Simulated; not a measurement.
# ScCl4, r2SCAN: a self-consistent calculation at fixed positions

Program: an electronic-structure code (development build), plane waves with its own PAW datasets. The system is an isolated atom, molecule or cluster in a periodic box.

## Input

Lengths are in Å, energies in eV and positions fractional. Keys for the starting density, mixing and convergence are left out.

```yaml
crystal:
  lattice:
    - [10.452811, 0.0, 0.0]
    - [0.0, 10.452811, 0.0]
    - [0.0, 0.0, 10.452811]
  atoms:
    - { symbol: Sc, position: [0.5, 0.5, 0.5] }
    - { symbol: Cl, position: [0.648310345, 0.648310345, 0.648310345] }
    - { symbol: Cl, position: [0.648310345, 0.351689655, 0.351689655] }
    - { symbol: Cl, position: [0.351689655, 0.648310345, 0.351689655] }
    - { symbol: Cl, position: [0.351689655, 0.351689655, 0.648310345] }
kpoints:
  mp_grid: { grid: [1, 1, 1], shift: [0.0, 0.0, 0.0] }
magnetization:
  spin_polarized: false
scf:
  occupations: { method: fermi_dirac }
  lower_state_search: "off"
hamiltonian:
  pseudopotentials: { kind: paw }
  xc: r2scan
total_charge: 1
basis:
  ecutwfc: 500
```

## Result

- Free energy: -6472.2992 eV per cell, -1294.4598 eV per atom (its zero depends on the PAW datasets)
- Energy extrapolated to zero smearing: -6472.0522 eV per cell
- Valence electrons: 38
- k-points at the start of the run: 1
- Spin: not polarised

Electrons near each atom are the smooth valence density's integral over a sphere (radii in Å: Sc 1.40, Cl 1.28). The spheres may overlap, only waves up to 11 Å⁻¹ are summed, and the values aren't ionic charges.

| Atom | Electrons |
|---|---|
| Sc 1 | 9.00 |
| Cl 2 | 5.94 |
| Cl 3 | 5.94 |
| Cl 4 | 5.94 |
| Cl 5 | 5.94 |

Long-wave Fourier components of the smooth valence density, as its integral over the cell times exp(-iG·r), in electrons:

| h k l | d, Å | Re | Im |
|---|---|---|---|
| 0 0 1 | 10.453 | -25.4 | 0.00 |
| 0 1 0 | 10.453 | -25.4 | 0.00 |
| 1 0 0 | 10.453 | -25.4 | 0.00 |
| 0 1 1 | 7.391 | 18.0 | 0.00 |
| 0 1 -1 | 7.391 | 18.0 | 0.00 |
| 1 0 1 | 7.391 | 18.0 | 0.00 |
| 1 0 -1 | 7.391 | 18.0 | 0.00 |
| 1 1 0 | 7.391 | 18.0 | 0.00 |
| 1 -1 0 | 7.391 | 18.0 | 0.00 |
| 1 1 1 | 6.035 | -13.8 | -12.0 |
| 1 1 -1 | 6.035 | -13.8 | 12.0 |
| 1 -1 1 | 6.035 | -13.8 | 12.0 |
| 1 -1 -1 | 6.035 | -13.8 | -12.0 |
| 0 0 2 | 5.226 | 2.21 | 0.00 |

This state isn't known to be the ground state.
